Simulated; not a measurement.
# PtF6CaCsCd4Te3, a composed functional: a self-consistent calculation at fixed positions

Program: an electronic-structure code (development build), plane waves with its own PAW datasets. The cell is a stack of two films. It was generated, and needn't be a real material.

## Input

Lengths are in Å, energies in eV and positions fractional. Keys for the starting density, mixing and convergence are left out.

```yaml
crystal:
  lattice:
    - [4.995755, 0.028498, -0.005813]
    - [-2.473197, 4.338873, 0.018764]
    - [-0.020797, 0.065508, 17.930833]
  atoms:
    - { symbol: Pt, position: [0.364426, 0.717661, 0.198001] }
    - { symbol: F, position: [0.70902, 0.769066, 0.131475] }
    - { symbol: F, position: [0.36028, 0.029771, 0.134587] }
    - { symbol: F, position: [0.085824, 0.420359, 0.135255] }
    - { symbol: F, position: [0.068965, 0.707729, 0.257412] }
    - { symbol: F, position: [0.414265, 0.453272, 0.259492] }
    - { symbol: F, position: [0.65357, 0.048536, 0.25813] }
    - { symbol: Ca, position: [0.027513, 0.070712, 0.038455] }
    - { symbol: Cs, position: [0.305572, 0.28322, 0.524569] }
    - { symbol: Cd, position: [0.970005, 0.631059, 0.365548] }
    - { symbol: Cd, position: [0.65743, 0.964405, 0.685774] }
    - { symbol: Cd, position: [0.956647, 0.616117, 0.796373] }
    - { symbol: Cd, position: [0.30786, 0.287071, 0.920423] }
    - { symbol: Te, position: [0.989217, 0.61601, 0.656401] }
    - { symbol: Te, position: [0.623635, 0.928829, 0.398414] }
    - { symbol: Te, position: [0.63624, 0.951571, 0.857575] }
kpoints:
  mp_grid: { grid: [4, 4, 1], shift: [0.5, 0.0, 0.0] }
magnetization:
  spin_polarized: false
scf:
  occupations: { method: fermi_dirac, width: 0.0979 }
  lower_state_search: "off"
hamiltonian:
  pseudopotentials: { kind: paw }
  xc:
    exchange: { pbe: { weight: 1.0, kappa: 1.256, mu: 0.1836 } }
    correlation: { pbe: { weight: 1.0, beta: 0.076 } }
basis:
  ecutwfc: 420
```

## Result

- Free energy: -78495.7578 eV per cell, -4905.9849 eV per atom (its zero depends on the PAW datasets)
- Energy extrapolated to zero smearing: -78495.7000 eV per cell
- Valence electrons: 207
- k-points at the start of the run: 8
- Spin: not polarised

Electrons near each atom are the smooth valence density's integral over a sphere (radii in Å: Pt 1.40, F 0.96, Ca 1.40, Cs 1.40, Cd 1.40, Te 1.40). The spheres may overlap, only waves up to 11 Å⁻¹ are summed, and the values aren't ionic charges.

| Atom | Electrons |
|---|---|
| Pt 1 | 18.24 |
| F 2 | 6.71 |
| F 3 | 6.74 |
| F 4 | 6.79 |
| F 5 | 6.86 |
| F 6 | 6.77 |
| F 7 | 6.72 |
| Ca 8 | 8.46 |
| Cs 9 | 6.72 |
| Cd 10 | 18.75 |
| Cd 11 | 18.68 |
| Cd 12 | 18.78 |
| Cd 13 | 18.83 |
| Te 14 | 14.23 |
| Te 15 | 14.10 |
| Te 16 | 14.08 |

Long-wave Fourier components of the smooth valence density, as its integral over the cell times exp(-iG·r), in electrons:

| h k l | d, Å | Re | Im |
|---|---|---|---|
| 0 0 1 | 17.930 | 10.0 | -6.53 |
| 0 0 2 | 8.965 | -46.2 | 11.5 |
| 0 0 3 | 5.977 | -1.27 | -0.06 |
| 0 0 4 | 4.483 | -35.1 | 27.7 |
| 1 0 0 | 4.354 | 5.02 | 5.35 |
| 0 1 0 | 4.353 | 4.92 | 36.9 |
| 1 -1 0 | 4.312 | -23.7 | 14.4 |
| 0 1 1 | 4.237 | 17.6 | -13.1 |
| 1 0 1 | 4.233 | -27.7 | -10.9 |
| 1 0 -1 | 4.230 | 14.4 | -32.9 |
| 0 1 -1 | 4.223 | -7.39 | -24.7 |
| 1 -1 -1 | 4.198 | 15.3 | 4.93 |
| 1 -1 1 | 4.187 | 31.4 | 9.37 |
| 0 1 2 | 3.927 | 14.4 | -46.9 |

This state isn't known to be the ground state.
